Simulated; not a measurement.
# Ni2Nd, PBE: a self-consistent calculation at fixed positions

Program: an electronic-structure code (development build), plane waves with its own PAW datasets. The cell is a known structure type with other elements put in, at an estimated volume. It was generated, and needn't be a real material.

## Input

Lengths are in Å, energies in eV and positions fractional. Keys for the starting density, mixing and convergence are left out.

```yaml
crystal:
  lattice:
    - [0.0, 3.96055745, 0.0]
    - [3.96055745, 0.0, 0.0]
    - [1.98027923, 1.98027923, -4.73226279]
  atoms:
    - { symbol: Ni, position: [0.75, 0.25, 0.5], spin: 2.0 }
    - { symbol: Ni, position: [0.25, 0.75, 0.5], spin: 2.0 }
    - { symbol: Nd, position: [0.0, 0.0, 0.0], spin: 3.0 }
kpoints:
  mp_grid: { grid: [5, 5, 4], shift: [0.5, 0.5, 0.0] }
magnetization:
  spin_polarized: true
scf:
  occupations: { method: fermi_dirac, width: 0.0233 }
hamiltonian:
  pseudopotentials: { kind: paw }
  xc: pbe
basis:
  ecutwfc: 420
```

## Result

- Free energy: -19009.4151 eV per cell, -6336.4717 eV per atom (its zero depends on the PAW datasets)
- Energy extrapolated to zero smearing: -19009.4118 eV per cell
- Valence electrons: 50
- k-points at the start of the run: 51 (the crystal's symmetry wasn't imposed)
- Spin: collinear
- Total spin moment of the cell: about 3.2 μB

Electrons near each atom are the smooth valence density's integral over a sphere (radii in Å: Ni 1.38, Nd 1.40). The spheres may overlap, only waves up to 11 Å⁻¹ are summed, and the values aren't ionic charges. The spin moments are the program's own, from other spheres that don't overlap.

| Atom | Electrons | Spin moment, μB |
|---|---|---|
| Ni 1 | 17.21 | -0.28 |
| Ni 2 | 17.21 | -0.28 |
| Nd 3 | 11.50 | 3.35 |

Long-wave Fourier components of the smooth valence density, as the integral over the cell of the density times exp(-iG·r), in electrons:

| h k l | d, Å | Re | Im |
|---|---|---|---|
| 0 0 1 | 4.732 | -22.1 | 0.00 |
| 0 1 1 | 3.654 | 8.09 | 0.00 |
| 1 0 1 | 3.654 | 8.08 | 0.00 |
| 0 1 0 | 3.654 | 8.09 | 0.00 |
| 1 0 0 | 3.654 | 8.08 | 0.00 |
| 1 -1 0 | 2.800 | -20.1 | 0.00 |
| 1 1 1 | 2.800 | -20.1 | 0.00 |
| 0 1 2 | 2.468 | 4.98 | 0.00 |
| 1 0 2 | 2.468 | 4.97 | 0.00 |
| 0 1 -1 | 2.468 | 4.98 | 0.00 |
| 1 0 -1 | 2.468 | 4.97 | 0.00 |
| 1 1 2 | 2.410 | 28.8 | 0.00 |
| 1 -1 1 | 2.410 | 28.8 | 0.00 |
| 1 -1 -1 | 2.410 | 28.8 | 0.00 |

This state isn't known to be the ground state. An open f shell has many self-consistent states, and a run often ends in a higher one.
